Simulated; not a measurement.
# Sn2YbAu2, PBE: a self-consistent calculation at fixed positions

Program: an electronic-structure code (development build), plane waves with its own PAW datasets. The cell is a known structure type with other elements put in, then strained and with its atoms displaced. It was generated, and needn't be a real material.

## Input

Lengths are in Å, energies in eV and positions fractional. Keys for the starting density, mixing and convergence are left out.

```yaml
crystal:
  lattice:
    - [-0.018422, 4.417317, 0.043393]
    - [4.355846, -0.018422, -0.006113]
    - [2.176285, 2.145687, -5.451059]
  atoms:
    - { symbol: Sn, position: [0.357347, 0.354871, 0.261365] }
    - { symbol: Sn, position: [0.621629, 0.638616, 0.742722] }
    - { symbol: Yb, position: [0.022611, 0.030045, 0.024737] }
    - { symbol: Au, position: [0.744475, 0.270033, 0.508487] }
    - { symbol: Au, position: [0.248734, 0.759224, 0.503927] }
kpoints:
  mp_grid: { grid: [5, 5, 4], shift: [0.5, 0.0, 0.0] }
magnetization:
  spin_polarized: false
scf:
  occupations: { method: fermi_dirac }
  lower_state_search: "off"
hamiltonian:
  pseudopotentials: { kind: paw }
  xc: pbe
basis:
  ecutwfc: 420
```

## Result

- Free energy: -52142.4308 eV per cell, -10428.4862 eV per atom (its zero depends on the PAW datasets)
- Energy extrapolated to zero smearing: -52142.3777 eV per cell
- Valence electrons: 90
- k-points at the start of the run: 51
- Spin: not polarised

Electrons near each atom are the smooth valence density's integral over a sphere (radii in Å: Sn 1.40, Yb 1.40, Au 1.40). The spheres may overlap, only waves up to 11 Å⁻¹ are summed, and the values aren't ionic charges.

| Atom | Electrons |
|---|---|
| Sn 1 | 12.68 |
| Sn 2 | 12.69 |
| Yb 3 | 22.00 |
| Au 4 | 18.19 |
| Au 5 | 18.21 |

Long-wave Fourier components of the smooth valence density, as its integral over the cell times exp(-iG·r), in electrons:

| h k l | d, Å | Re | Im |
|---|---|---|---|
| 0 0 1 | 5.469 | -13.2 | -1.96 |
| 1 0 0 | 4.123 | 4.78 | -3.65 |
| 1 0 1 | 4.068 | 4.02 | -6.36 |
| 0 1 1 | 4.050 | 4.28 | -6.72 |
| 0 1 0 | 4.043 | 4.98 | -3.75 |
| 1 -1 0 | 3.114 | 9.50 | -1.20 |
| 1 1 1 | 3.088 | 7.42 | -3.94 |
| 1 0 -1 | 2.839 | 28.5 | 1.19 |
| 0 1 2 | 2.799 | 23.4 | -7.39 |
| 0 1 -1 | 2.792 | 28.5 | -0.14 |
| 1 0 2 | 2.785 | 25.9 | -6.44 |
| 0 0 2 | 2.734 | 21.1 | -6.05 |
| 1 -1 -1 | 2.725 | 36.3 | 6.36 |
| 1 1 0 | 2.703 | 33.4 | -6.71 |

This state isn't known to be the ground state.
